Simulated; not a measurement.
# In2N2Sc6, PBE: a self-consistent calculation at fixed positions

Program: an electronic-structure code (development build), plane waves with its own PAW datasets. The cell is strained, with displaced atoms. It was generated, and needn't be a real material.

## Input

Lengths are in Å, energies in eV and positions fractional. Keys for the starting density, mixing and convergence are left out.

```yaml
crystal:
  lattice:
    - [4.478893, -0.042933, -4.336277]
    - [0.02349, 4.23426, 0.066423]
    - [4.561969, 0.089913, 4.419354]
  atoms:
    - { symbol: In, position: [0.99481, 0.990767, 0.002563] }
    - { symbol: In, position: [0.501325, 0.003122, 0.50094] }
    - { symbol: "N", position: [0.99357, 0.503768, 0.498394] }
    - { symbol: "N", position: [0.495912, 0.499528, 0.999385] }
    - { symbol: Sc, position: [0.252994, 0.500941, 0.246823] }
    - { symbol: Sc, position: [0.749179, 0.491606, 0.751528] }
    - { symbol: Sc, position: [0.237032, 0.510572, 0.755736] }
    - { symbol: Sc, position: [0.750063, 0.488336, 0.248246] }
    - { symbol: Sc, position: [0.995887, 0.006879, 0.50274] }
    - { symbol: Sc, position: [0.501801, 0.993205, 0.001539] }
kpoints:
  mp_grid: { grid: [3, 4, 3], shift: [0.0, 0.0, 0.5] }
magnetization:
  spin_polarized: false
scf:
  occupations: { method: fermi_dirac }
  lower_state_search: "off"
hamiltonian:
  pseudopotentials: { kind: paw }
  xc: pbe
basis:
  ecutwfc: 420
```

## Result

- Free energy: -24789.2264 eV per cell, -2478.9226 eV per atom (its zero depends on the PAW datasets)
- Energy extrapolated to zero smearing: -24789.1541 eV per cell
- Valence electrons: 102
- k-points at the start of the run: 19
- Spin: not polarised

Electrons near each atom are the smooth valence density's integral over a sphere (radii in Å: In 1.40, N 1.02, Sc 1.40). The spheres may overlap, only waves up to 11 Å⁻¹ are summed, and the values aren't ionic charges.

| Atom | Electrons |
|---|---|
| In 1 | 11.74 |
| In 2 | 11.71 |
| N 3 | 4.98 |
| N 4 | 4.99 |
| Sc 5 | 9.81 |
| Sc 6 | 9.83 |
| Sc 7 | 9.73 |
| Sc 8 | 9.76 |
| Sc 9 | 9.91 |
| Sc 10 | 9.92 |

Long-wave Fourier components of the smooth valence density, as its integral over the cell times exp(-iG·r), in electrons:

| h k l | d, Å | Re | Im |
|---|---|---|---|
| 0 0 1 | 6.346 | 0.73 | -0.08 |
| 1 0 0 | 6.230 | 0.54 | 0.92 |
| 1 0 1 | 4.520 | -5.13 | 0.28 |
| 1 0 -1 | 4.376 | -5.03 | -1.18 |
| 0 1 0 | 4.233 | -5.00 | 0.02 |
| 0 1 1 | 3.570 | -1.14 | 1.22 |
| 1 -1 0 | 3.525 | -1.85 | 0.35 |
| 1 1 0 | 3.477 | 0.98 | 0.73 |
| 0 1 -1 | 3.474 | 0.01 | 1.19 |
| 0 0 2 | 3.173 | 9.98 | -0.42 |
| 2 0 0 | 3.115 | 9.84 | 0.18 |
| 1 1 1 | 3.105 | 9.73 | 0.49 |
| 1 -1 -1 | 3.090 | 9.55 | 1.15 |
| 1 -1 1 | 3.074 | 9.69 | -0.48 |

This state isn't known to be the ground state.
